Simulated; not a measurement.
# Bi3Ba2, PBE: a self-consistent calculation at fixed positions

Program: an electronic-structure code (development build), plane waves with its own PAW datasets. The cell matches entry 4311686 of the Crystallography Open Database, at 1.021 times its volume per atom.

## Input

Lengths are in Å, energies in eV and positions fractional. Keys for the starting density, mixing and convergence are left out.

```yaml
crystal:
  lattice:
    - [-2.426308, 4.022699, 5.026234]
    - [4.852617, 0.0, 0.0]
    - [2.426308, 4.022699, -5.026234]
  atoms:
    - { symbol: Bi, position: [0.0, 0.0, 0.0] }
    - { symbol: Bi, position: [0.7032, 0.5, 0.7032] }
    - { symbol: Bi, position: [0.2968, 0.5, 0.2968] }
    - { symbol: Ba, position: [0.7245, 0.2245, 0.2755] }
    - { symbol: Ba, position: [0.2755, 0.7755, 0.7245] }
kpoints:
  mp_grid: { grid: [3, 4, 3], shift: [0.5, 0.5, 0.5] }
magnetization:
  spin_polarized: false
scf:
  occupations: { method: cold, width: 0.224 }
  lower_state_search: "off"
hamiltonian:
  pseudopotentials: { kind: paw }
  xc: pbe
basis:
  ecutwfc: 420
```

## Result

- Free energy: -49092.6959 eV per cell, -9818.5392 eV per atom (its zero depends on the PAW datasets)
- Energy extrapolated to zero smearing: -49092.6916 eV per cell
- Valence electrons: 65
- k-points at the start of the run: 12
- Spin: not polarised

Electrons near each atom are the smooth valence density's integral over a sphere (radii in Å: Bi 1.40, Ba 1.40). The spheres may overlap, only waves up to 11 Å⁻¹ are summed, and the values aren't ionic charges.

| Atom | Electrons |
|---|---|
| Bi 1 | 12.80 |
| Bi 2 | 12.88 |
| Bi 3 | 12.88 |
| Ba 4 | 7.36 |
| Ba 5 | 7.36 |

Long-wave Fourier components of the smooth valence density, as its integral over the cell times exp(-iG·r), in electrons:

| h k l | d, Å | Re | Im |
|---|---|---|---|
| 0 0 1 | 6.281 | 2.96 | 0.00 |
| 1 0 0 | 6.281 | 2.96 | 0.00 |
| 1 0 -1 | 5.026 | 22.8 | 0.00 |
| 0 1 0 | 4.370 | -9.10 | 0.00 |
| 1 -1 -1 | 4.370 | -9.09 | 0.00 |
| 0 1 1 | 4.155 | 5.88 | 0.00 |
| 1 -1 0 | 4.155 | 5.88 | 0.00 |
| 1 0 1 | 4.023 | 3.52 | 0.00 |
| 1 -1 -2 | 3.203 | 20.5 | 0.00 |
| 2 -1 -1 | 3.203 | 20.5 | 0.00 |
| 0 1 -1 | 3.203 | 20.5 | 0.00 |
| 1 1 0 | 3.203 | 20.5 | 0.00 |
| 0 0 2 | 3.141 | -12.6 | 0.00 |
| 2 0 0 | 3.141 | -12.6 | 0.00 |

This state isn't known to be the ground state.
